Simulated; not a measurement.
# K4P4Na2In2, a composed functional: a self-consistent calculation at fixed positions

Program: an electronic-structure code (development build), plane waves with its own PAW datasets. The cell matches entry 8104515 of the Crystallography Open Database, at 0.984 times its volume per atom.

## Input

Lengths are in Å, energies in eV and positions fractional. Keys for the starting density, mixing and convergence are left out.

```yaml
crystal:
  lattice:
    - [0.0, 0.0, 6.590841]
    - [6.612323, 0.0, 0.0]
    - [3.306162, 7.407075, -3.29542]
  atoms:
    - { symbol: K, position: [0.82266, 0.41528, 0.64532] }
    - { symbol: K, position: [0.17734, 0.58472, 0.35468] }
    - { symbol: K, position: [0.67734, 0.0606, 0.35468] }
    - { symbol: K, position: [0.32266, 0.9394, 0.64532] }
    - { symbol: P, position: [0.59868, 0.6155, 0.19736] }
    - { symbol: P, position: [0.40132, 0.3845, 0.80264] }
    - { symbol: P, position: [0.90132, 0.81286, 0.80264] }
    - { symbol: P, position: [0.09868, 0.18714, 0.19736] }
    - { symbol: Na, position: [0.25, 0.0, 0.0] }
    - { symbol: Na, position: [0.75, 0.0, 0.0] }
    - { symbol: In, position: [0.75, 0.5, 0.0] }
    - { symbol: In, position: [0.25, 0.5, 0.0] }
kpoints:
  mp_grid: { grid: [3, 3, 3], shift: [0.0, 0.0, 0.5] }
magnetization:
  spin_polarized: false
scf:
  occupations: { method: fermi_dirac, width: 0.0136 }
  lower_state_search: "off"
hamiltonian:
  pseudopotentials: { kind: paw }
  xc: { exchange: r2scan, correlation: pbesol }
basis:
  ecutwfc: 500
```

## Result

- Free energy: -23460.2200 eV per cell, -1955.0183 eV per atom (its zero depends on the PAW datasets)
- Energy extrapolated to zero smearing: -23460.2200 eV per cell
- Valence electrons: 100
- k-points at the start of the run: 8
- Spin: not polarised

Electrons near each atom are the smooth valence density's integral over a sphere (radii in Å: K 1.40, P 1.39, Na 1.40, In 1.40). The spheres may overlap, only waves up to 11 Å⁻¹ are summed, and the values aren't ionic charges.

| Atom | Electrons |
|---|---|
| K 1 | 7.84 |
| K 2 | 7.84 |
| K 3 | 7.84 |
| K 4 | 7.84 |
| P 5 | 4.49 |
| P 6 | 4.49 |
| P 7 | 4.49 |
| P 8 | 4.49 |
| Na 9 | 8.35 |
| Na 10 | 8.35 |
| In 11 | 11.50 |
| In 12 | 11.50 |

Long-wave Fourier components of the smooth valence density, as its integral over the cell times exp(-iG·r), in electrons:

| h k l | d, Å | Re | Im |
|---|---|---|---|
| 0 0 1 | 7.407 | 26.6 | 0.00 |
| 0 1 0 | 6.038 | -7.89 | 0.00 |
| 0 1 1 | 6.038 | -7.89 | 0.00 |
| 0 1 2 | 3.957 | -4.47 | 0.00 |
| 0 1 -1 | 3.957 | -4.47 | 0.00 |
| 1 1 1 | 3.949 | 8.37 | 0.00 |
| 1 -1 -2 | 3.949 | 8.37 | 0.00 |
| 1 1 -1 | 3.949 | -8.37 | 0.00 |
| 1 -1 0 | 3.949 | -8.37 | 0.00 |
| 0 0 2 | 3.704 | 17.3 | 0.00 |
| 0 2 1 | 3.306 | 0.47 | 0.00 |
| 2 0 -1 | 3.295 | 0.95 | 0.00 |
| 0 2 0 | 3.019 | 38.6 | 0.00 |
| 0 2 2 | 3.019 | 38.6 | 0.00 |

This state isn't known to be the ground state.
